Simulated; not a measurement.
# Tb2O2I2, revPBE0: a self-consistent calculation at fixed positions

Program: an electronic-structure code (development build), plane waves with its own PAW datasets. The cell is a known structure type with other elements put in, at an estimated volume. It was generated, and needn't be a real material.

## Input

Lengths are in Å, energies in eV and positions fractional. Keys for the starting density, mixing and convergence are left out.

```yaml
crystal:
  lattice:
    - [4.02891, 0.0, 0.0]
    - [0.0, 4.02891, 0.0]
    - [0.0, 0.0, 9.033987]
  atoms:
    - { symbol: Tb, position: [0.0, 0.5, 0.131] }
    - { symbol: Tb, position: [0.5, 0.0, 0.869] }
    - { symbol: O, position: [0.0, 0.0, 0.0] }
    - { symbol: O, position: [0.5, 0.5, 0.0] }
    - { symbol: I, position: [0.0, 0.5, 0.672] }
    - { symbol: I, position: [0.5, 0.0, 0.328] }
kpoints:
  mp_grid: { grid: [3, 3, 1], shift: [0, 0, 0] }
magnetization:
  spin_polarized: false
scf:
  occupations: { method: fermi_dirac }
hamiltonian:
  pseudopotentials: { kind: paw }
  xc: revpbe0
basis:
  ecutwfc: 420
```

## Result

The hybrid ran on the mesh above. Its free energy and density were then corrected to a 5×5×2 mesh, by adding the change that a revPBE run showed between the two meshes.

- Free energy: -36076.6145 eV per cell, -6012.7691 eV per atom (its zero depends on the PAW datasets)
- Valence electrons: 84
- Spin: not polarised

Electrons near each atom are the smooth valence density's integral over a sphere (radii in Å: Tb 1.40, O 0.95, I 1.40). The spheres may overlap, only waves up to 11 Å⁻¹ are summed, and the values aren't ionic charges.

| Atom | Electrons |
|---|---|
| Tb 1 | 16.63 |
| Tb 2 | 16.63 |
| O 3 | 5.73 |
| O 4 | 5.73 |
| I 5 | 15.16 |
| I 6 | 15.16 |

Long-wave Fourier components of the smooth valence density, as its integral over the cell times exp(-iG·r), in electrons:

| h k l | d, Å | Re | Im |
|---|---|---|---|
| 0 0 1 | 9.034 | 20.7 | 0.00 |
| 0 0 2 | 4.517 | -5.95 | 0.00 |
| 0 1 1 | 3.680 | 0.00 | -1.75 |
| 0 1 -1 | 3.680 | 0.00 | 1.75 |
| 1 0 1 | 3.680 | 0.02 | 1.75 |
| 1 0 -1 | 3.680 | -0.02 | -1.75 |
| 0 0 3 | 3.011 | 11.3 | 0.00 |
| 0 1 2 | 3.007 | 0.00 | 39.8 |
| 0 1 -2 | 3.007 | 0.00 | -39.8 |
| 1 0 2 | 3.007 | 0.03 | -39.8 |
| 1 0 -2 | 3.007 | -0.03 | 39.8 |
| 1 1 0 | 2.849 | -32.4 | -0.03 |
| 1 -1 0 | 2.849 | -32.4 | -0.03 |
| 1 1 1 | 2.717 | 2.80 | -0.02 |

This state isn't known to be the ground state.
